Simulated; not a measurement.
# Ge2Nb2Yb, HSE06: a self-consistent calculation at fixed positions

Program: an electronic-structure code (development build), plane waves with its own PAW datasets. The cell is a known structure type with other elements put in, then strained and with its atoms displaced. It was generated, and needn't be a real material.

## Input

Lengths are in Å, energies in eV and positions fractional. Keys for the starting density, mixing and convergence are left out.

```yaml
crystal:
  lattice:
    - [-0.018156, 4.246598, 0.080268]
    - [4.199078, -0.018156, -0.041921]
    - [2.14718, 2.005619, -5.588262]
  atoms:
    - { symbol: Ge, position: [0.393411, 0.394067, 0.227597] }
    - { symbol: Ge, position: [0.576837, 0.607241, 0.782011] }
    - { symbol: Nb, position: [0.748168, 0.254318, 0.519589] }
    - { symbol: Nb, position: [0.252113, 0.743642, 0.493399] }
    - { symbol: Yb, position: [0.017463, 0.006417, 0.007098] }
kpoints:
  mp_grid: { grid: [3, 3, 2], shift: [0, 0, 0] }
magnetization:
  spin_polarized: false
scf:
  occupations: { method: fermi_dirac }
hamiltonian:
  pseudopotentials: { kind: paw }
  xc: hse06
basis:
  ecutwfc: 420
```

## Result

The hybrid ran on the mesh above. Its free energy and density were then corrected to a 5×5×3 mesh, by adding the change that a PBE run showed between the two meshes.

- Free energy: -31496.0109 eV per cell, -6299.2022 eV per atom (its zero depends on the PAW datasets)
- Valence electrons: 78
- k-points at the start of the run: 10
- Spin: not polarised

Electrons near each atom are the smooth valence density's integral over a sphere (radii in Å: Ge 1.40, Nb 1.40, Yb 1.40). The spheres may overlap, only waves up to 11 Å⁻¹ are summed, and the values aren't ionic charges.

| Atom | Electrons |
|---|---|
| Ge 1 | 13.37 |
| Ge 2 | 13.40 |
| Nb 3 | 11.40 |
| Nb 4 | 11.42 |
| Yb 5 | 22.10 |

Long-wave Fourier components of the smooth valence density, as its integral over the cell times exp(-iG·r), in electrons:

| h k l | d, Å | Re | Im |
|---|---|---|---|
| 0 0 1 | 5.604 | 4.16 | -0.21 |
| 1 0 0 | 4.020 | 0.02 | -3.85 |
| 0 1 1 | 3.957 | 4.38 | -1.12 |
| 1 0 1 | 3.920 | 2.40 | -3.81 |
| 0 1 0 | 3.906 | 0.89 | -0.69 |
| 1 -1 0 | 2.997 | 22.3 | 0.84 |
| 1 1 1 | 2.973 | 22.0 | -1.59 |
| 1 0 -1 | 2.859 | 24.7 | -0.06 |
| 0 1 2 | 2.819 | 23.3 | -2.51 |
| 0 0 2 | 2.802 | 10.3 | -1.34 |
| 0 1 -1 | 2.764 | 24.0 | 0.27 |
| 1 0 2 | 2.753 | 28.4 | -2.87 |
| 1 -1 -1 | 2.689 | 31.8 | 0.60 |
| 1 1 0 | 2.640 | 32.2 | -1.71 |

This state isn't known to be the ground state.
